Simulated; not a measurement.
# BaYb2FeO5, PBE +U: a self-consistent calculation at fixed positions

Program: an electronic-structure code (development build), plane waves with its own PAW datasets. The cell is a known structure type with other elements put in, at an estimated volume. It was generated, and needn't be a real material.

## Input

Lengths are in Å, energies in eV and positions fractional. Keys for the starting density, mixing and convergence are left out.

```yaml
crystal:
  lattice:
    - [0.0, 5.80775739, 0.0]
    - [3.81114884, 0.0, 0.0]
    - [1.90557391, 2.9038792, -5.61777044]
  atoms:
    - { symbol: Ba, position: [0.5, 0.5, 0.0] }
    - { symbol: Yb, position: [0.20323, 0.70323, 0.59354], spin: -1.0 }
    - { symbol: Yb, position: [0.79677, 0.29677, 0.40646], spin: -1.0 }
    - { symbol: Fe, position: [0.0, 0.0, 0.0], spin: 4.0 }
    - { symbol: O, position: [0.3897, 0.1504, 0.6992] }
    - { symbol: O, position: [0.9111, 0.1504, 0.6992] }
    - { symbol: O, position: [0.6103, 0.8496, 0.3008] }
    - { symbol: O, position: [0.0889, 0.8496, 0.3008] }
    - { symbol: O, position: [0.0, 0.5, 0.0] }
kpoints:
  mp_grid: { grid: [4, 5, 3], shift: [0.0, 0.0, 0.0] }
magnetization:
  spin_polarized: true
scf:
  occupations: { method: fermi_dirac }
hamiltonian:
  pseudopotentials: { kind: paw }
  xc: pbe
  hubbard:
    projectors: all-electron-atomic
    sites:
      - { species: Fe, l: d, u_eff: 4.55 }
      - { species: Yb, l: f, u_eff: 7.06 }
basis:
  ecutwfc: 420
```

## Result

- Free energy: -40863.7260 eV per cell, -4540.4140 eV per atom (its zero depends on the PAW datasets)
- Energy extrapolated to zero smearing: -40863.7039 eV per cell
- Valence electrons: 104
- k-points at the start of the run: 31
- Spin: collinear
- Total spin moment of the cell: about 2.0 μB

Electrons near each atom are the smooth valence density's integral over a sphere (radii in Å: Ba 1.40, Yb 1.40, Fe 1.40, O 0.95). The spheres may overlap, only waves up to 11 Å⁻¹ are summed, and the values aren't ionic charges. The spin moments are the program's own, from other spheres that don't overlap.

| Atom | Electrons | Spin moment, μB |
|---|---|---|
| Ba 1 | 7.37 | 0.00 |
| Yb 2 | 22.05 | -0.94 |
| Yb 3 | 22.05 | -0.94 |
| Fe 4 | 15.97 | 3.21 |
| O 5 | 5.67 | 0.03 |
| O 6 | 5.67 | 0.03 |
| O 7 | 5.67 | 0.03 |
| O 8 | 5.67 | 0.03 |
| O 9 | 5.83 | 0.08 |

Long-wave Fourier components of the smooth valence density, as its integral over the cell times exp(-iG·r), in electrons:

| h k l | d, Å | Re | Im |
|---|---|---|---|
| 0 0 1 | 5.618 | -15.0 | 0.00 |
| 1 0 1 | 5.159 | 25.6 | 0.00 |
| 1 0 0 | 5.159 | 25.6 | 0.00 |
| 0 1 0 | 3.609 | 4.28 | 0.00 |
| 0 1 1 | 3.609 | 4.28 | 0.00 |
| 1 1 1 | 3.186 | -21.7 | 0.00 |
| 1 -1 0 | 3.186 | -21.7 | 0.00 |
| 1 0 2 | 3.147 | -14.5 | 0.00 |
| 1 0 -1 | 3.147 | -14.5 | 0.00 |
| 2 0 1 | 2.904 | 32.9 | 0.00 |
| 0 0 2 | 2.809 | 16.3 | 0.00 |
| 1 1 0 | 2.772 | 35.0 | 0.00 |
| 1 1 2 | 2.772 | 35.0 | 0.00 |
| 1 -1 1 | 2.772 | 35.0 | 0.00 |

This state isn't known to be the ground state.
